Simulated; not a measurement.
# Mn10Si6, a composed functional: a self-consistent calculation at fixed positions

Program: an electronic-structure code (development build), plane waves with its own PAW datasets. The cell is a crystal's, with a point defect. It was generated, and needn't be a real material.

## Input

Lengths are in Å, energies in eV and positions fractional. Keys for the starting density, mixing and convergence are left out.

```yaml
crystal:
  lattice:
    - [3.511854, 6.155965, 0.028015]
    - [3.392839, -6.087013, -0.000395]
    - [-0.019206, -0.011446, -4.979066]
  atoms:
    - { symbol: Mn, position: [0.328234, 0.673968, 0.982608] }
    - { symbol: Mn, position: [0.671054, 0.337509, 0.517909] }
    - { symbol: Si, position: [0.653921, 0.330563, 0.991037] }
    - { symbol: Mn, position: [0.332411, 0.666578, 0.470561] }
    - { symbol: Mn, position: [0.749511, 0.750463, 0.768855] }
    - { symbol: Mn, position: [0.230964, 0.213222, 0.2342] }
    - { symbol: Mn, position: [0.240952, 0.004711, 0.747051] }
    - { symbol: Mn, position: [0.754084, 0.982836, 0.245525] }
    - { symbol: Mn, position: [0.010969, 0.246445, 0.744006] }
    - { symbol: Mn, position: [0.013376, 0.789443, 0.267429] }
    - { symbol: Si, position: [0.611198, 0.609726, 0.25615] }
    - { symbol: Mn, position: [0.395444, 0.391795, 0.737663] }
    - { symbol: Si, position: [0.993537, 0.392224, 0.244602] }
    - { symbol: Si, position: [0.992508, 0.591622, 0.771024] }
    - { symbol: Si, position: [0.420076, 0.006503, 0.248126] }
    - { symbol: Si, position: [0.601826, 0.023418, 0.767206] }
kpoints:
  mp_grid: { grid: [3, 3, 4], shift: [0.0, 0.5, 0.5] }
magnetization:
  spin_polarized: false
scf:
  occupations: { method: fermi_dirac }
  lower_state_search: "off"
hamiltonian:
  pseudopotentials: { kind: paw }
  xc: { exchange: r2scan, correlation: pbe }
basis:
  ecutwfc: 500
```

## Result

- Free energy: -42861.2837 eV per cell, -2678.8302 eV per atom (its zero depends on the PAW datasets)
- Energy extrapolated to zero smearing: -42860.9804 eV per cell
- Valence electrons: 174
- k-points at the start of the run: 18
- Spin: not polarised

Electrons near each atom are the smooth valence density's integral over a sphere (radii in Å: Mn 1.40, Si 1.40). The spheres may overlap, only waves up to 11 Å⁻¹ are summed, and the values aren't ionic charges.

| Atom | Electrons |
|---|---|
| Mn 1 | 14.91 |
| Mn 2 | 15.11 |
| Si 3 | 3.96 |
| Mn 4 | 14.86 |
| Mn 5 | 14.44 |
| Mn 6 | 14.45 |
| Mn 7 | 14.54 |
| Mn 8 | 14.64 |
| Mn 9 | 14.50 |
| Mn 10 | 14.47 |
| Si 11 | 3.79 |
| Mn 12 | 14.94 |
| Si 13 | 3.64 |
| Si 14 | 3.79 |
| Si 15 | 3.90 |
| Si 16 | 3.85 |

Long-wave Fourier components of the smooth valence density, as its integral over the cell times exp(-iG·r), in electrons:

| h k l | d, Å | Re | Im |
|---|---|---|---|
| 1 -1 0 | 6.120 | 17.6 | 6.76 |
| 1 0 0 | 6.064 | -3.53 | -17.2 |
| 0 1 0 | 5.963 | 0.64 | 3.27 |
| 0 0 1 | 4.979 | -9.63 | 11.1 |
| 1 -1 -1 | 3.871 | 3.80 | 1.34 |
| 1 0 -1 | 3.865 | -0.31 | 1.43 |
| 1 -1 1 | 3.854 | 6.73 | 17.8 |
| 1 0 1 | 3.831 | 8.51 | -16.7 |
| 0 1 -1 | 3.830 | -3.79 | 22.4 |
| 0 1 1 | 3.813 | 16.9 | -4.48 |
| 2 -1 0 | 3.543 | 4.51 | -4.50 |
| 1 -2 0 | 3.483 | 10.3 | 3.59 |
| 1 1 0 | 3.452 | 14.1 | 4.59 |
| 2 -2 0 | 3.060 | -21.5 | -12.2 |

This state isn't known to be the ground state.
